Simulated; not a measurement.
# LiBN4Si, PBE: a self-consistent calculation at fixed positions

Program: an electronic-structure code (development build), plane waves with its own PAW datasets. The cell is a known structure type with other elements put in, at an estimated volume. It was generated, and needn't be a real material.

## Input

Lengths are in Å, energies in eV and positions fractional. Keys for the starting density, mixing and convergence are left out.

```yaml
crystal:
  lattice:
    - [0.0, 4.400784, 0.0]
    - [4.400784, 0.0, 0.0]
    - [2.200392, 2.200392, -3.405905]
  atoms:
    - { symbol: Li, position: [0.5, 0.5, 0.0] }
    - { symbol: B, position: [0.75, 0.25, 0.5] }
    - { symbol: "N", position: [0.283, 0.3984, 0.743] }
    - { symbol: "N", position: [0.6016, 0.026, 0.257] }
    - { symbol: "N", position: [0.974, 0.8586, 0.743] }
    - { symbol: "N", position: [0.1414, 0.717, 0.257] }
    - { symbol: Si, position: [0.0, 0.0, 0.0] }
kpoints:
  mp_grid: { grid: [5, 5, 5], shift: [0.0, 0.0, 0.0] }
magnetization:
  spin_polarized: false
scf:
  occupations: { method: fermi_dirac }
  lower_state_search: "off"
hamiltonian:
  pseudopotentials: { kind: paw }
  xc: pbe
basis:
  ecutwfc: 420
```

## Result

- Free energy: -2522.5119 eV per cell, -360.3588 eV per atom (its zero depends on the PAW datasets)
- Energy extrapolated to zero smearing: -2522.4515 eV per cell
- Valence electrons: 30
- k-points at the start of the run: 21
- Spin: not polarised

Electrons near each atom are the smooth valence density's integral over a sphere (radii in Å: Li 1.40, B 1.15, N 1.02, Si 1.40). The spheres may overlap, only waves up to 11 Å⁻¹ are summed, and the values aren't ionic charges.

| Atom | Electrons |
|---|---|
| Li 1 | 3.51 |
| B 2 | 2.12 |
| N 3 | 4.74 |
| N 4 | 4.74 |
| N 5 | 4.74 |
| N 6 | 4.74 |
| Si 7 | 7.08 |

Long-wave Fourier components of the smooth valence density, as its integral over the cell times exp(-iG·r), in electrons:

| h k l | d, Å | Re | Im |
|---|---|---|---|
| 0 1 0 | 3.696 | 1.86 | 2.27 |
| 1 0 0 | 3.696 | 1.86 | -2.27 |
| 0 1 1 | 3.696 | 1.86 | -2.27 |
| 1 0 1 | 3.696 | 1.86 | 2.27 |
| 0 0 1 | 3.406 | 1.45 | 0.00 |
| 1 1 1 | 3.112 | 1.00 | 0.00 |
| 1 -1 0 | 3.112 | 1.00 | 0.00 |
| 1 1 0 | 2.297 | 2.58 | 8.33 |
| 1 1 2 | 2.297 | 2.58 | -8.33 |
| 1 -1 1 | 2.297 | 2.58 | 8.33 |
| 1 -1 -1 | 2.297 | 2.58 | -8.33 |
| 0 2 1 | 2.200 | -3.92 | 0.00 |
| 2 0 1 | 2.200 | -3.92 | 0.00 |
| 0 1 2 | 2.018 | -2.74 | -2.37 |

This state isn't known to be the ground state.
